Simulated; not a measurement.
# H2O2VPb2, r2SCAN: a self-consistent calculation at fixed positions

Program: an electronic-structure code (development build), plane waves with its own PAW datasets. The cell is a known structure type with other elements put in, at an estimated volume. It was generated, and needn't be a real material.

## Input

Lengths are in Å, energies in eV and positions fractional. Keys for the starting density, mixing and convergence are left out.

```yaml
crystal:
  lattice:
    - [1.66764326, 2.88844143, 0.0]
    - [-1.66764326, 2.88844143, 0.0]
    - [0.0, 0.0, 35.39448295]
  atoms:
    - { symbol: H, position: [0.66667, 0.66666, 0.38513] }
    - { symbol: O, position: [0.66667, 0.66666, 0.41812] }
    - { symbol: V, position: [0.0, 0.0, 0.45845] }
    - { symbol: O, position: [0.33333, 0.33334, 0.49822] }
    - { symbol: H, position: [0.33333, 0.33334, 0.53131] }
    - { symbol: Pb, position: [0.0, 0.0, 0.61768] }
    - { symbol: Pb, position: [0.33333, 0.33334, 0.61769] }
kpoints:
  mp_grid: { grid: [6, 6, 1], shift: [0.0, 0.0, 0.0] }
magnetization:
  spin_polarized: true
scf:
  occupations: { method: fermi_dirac }
hamiltonian:
  pseudopotentials: { kind: paw }
  xc: r2scan
basis:
  ecutwfc: 500
```

## Result

- Free energy: -27890.7218 eV per cell, -3984.3888 eV per atom (its zero depends on the PAW datasets)
- Energy extrapolated to zero smearing: -27890.7005 eV per cell
- Valence electrons: 55
- k-points at the start of the run: 7
- Spin: collinear
- Total spin moment of the cell: about 3.0 μB

Electrons near each atom are the smooth valence density's integral over a sphere (radii in Å: H 0.66, O 0.95, V 1.40, Pb 1.40). The spheres may overlap, only waves up to 11 Å⁻¹ are summed, and the values aren't ionic charges. The spin moments are the program's own, from other spheres that don't overlap.

| Atom | Electrons | Spin moment, μB |
|---|---|---|
| H 1 | 0.67 | 0.01 |
| O 2 | 5.63 | -0.01 |
| V 3 | 11.57 | 2.45 |
| O 4 | 5.63 | -0.01 |
| H 5 | 0.67 | 0.01 |
| Pb 6 | 15.51 | 0.00 |
| Pb 7 | 15.52 | 0.00 |

Long-wave Fourier components of the smooth valence density, as its integral over the cell times exp(-iG·r), in electrons:

| h k l | d, Å | Re | Im |
|---|---|---|---|
| 0 0 1 | 35.395 | -46.0 | 11.9 |
| 0 0 2 | 17.697 | 23.7 | -15.0 |
| 0 0 3 | 11.798 | 0.82 | 6.01 |
| 0 0 4 | 8.849 | -16.2 | 10.9 |
| 0 0 5 | 7.079 | 17.2 | -26.6 |
| 0 0 6 | 5.899 | -6.28 | 32.7 |
| 0 0 7 | 5.056 | -8.03 | -26.3 |
| 0 0 8 | 4.424 | 17.0 | 11.0 |
| 0 0 9 | 3.933 | -16.2 | 5.32 |
| 0 0 10 | 3.539 | 7.18 | -15.2 |
| 0 0 11 | 3.218 | 4.46 | 15.3 |
| 0 0 12 | 2.950 | -12.5 | -7.52 |
| 0 1 0 | 2.888 | 6.89 | -6.27 |
| 1 0 0 | 2.888 | 6.89 | -6.27 |

This state isn't known to be the ground state.
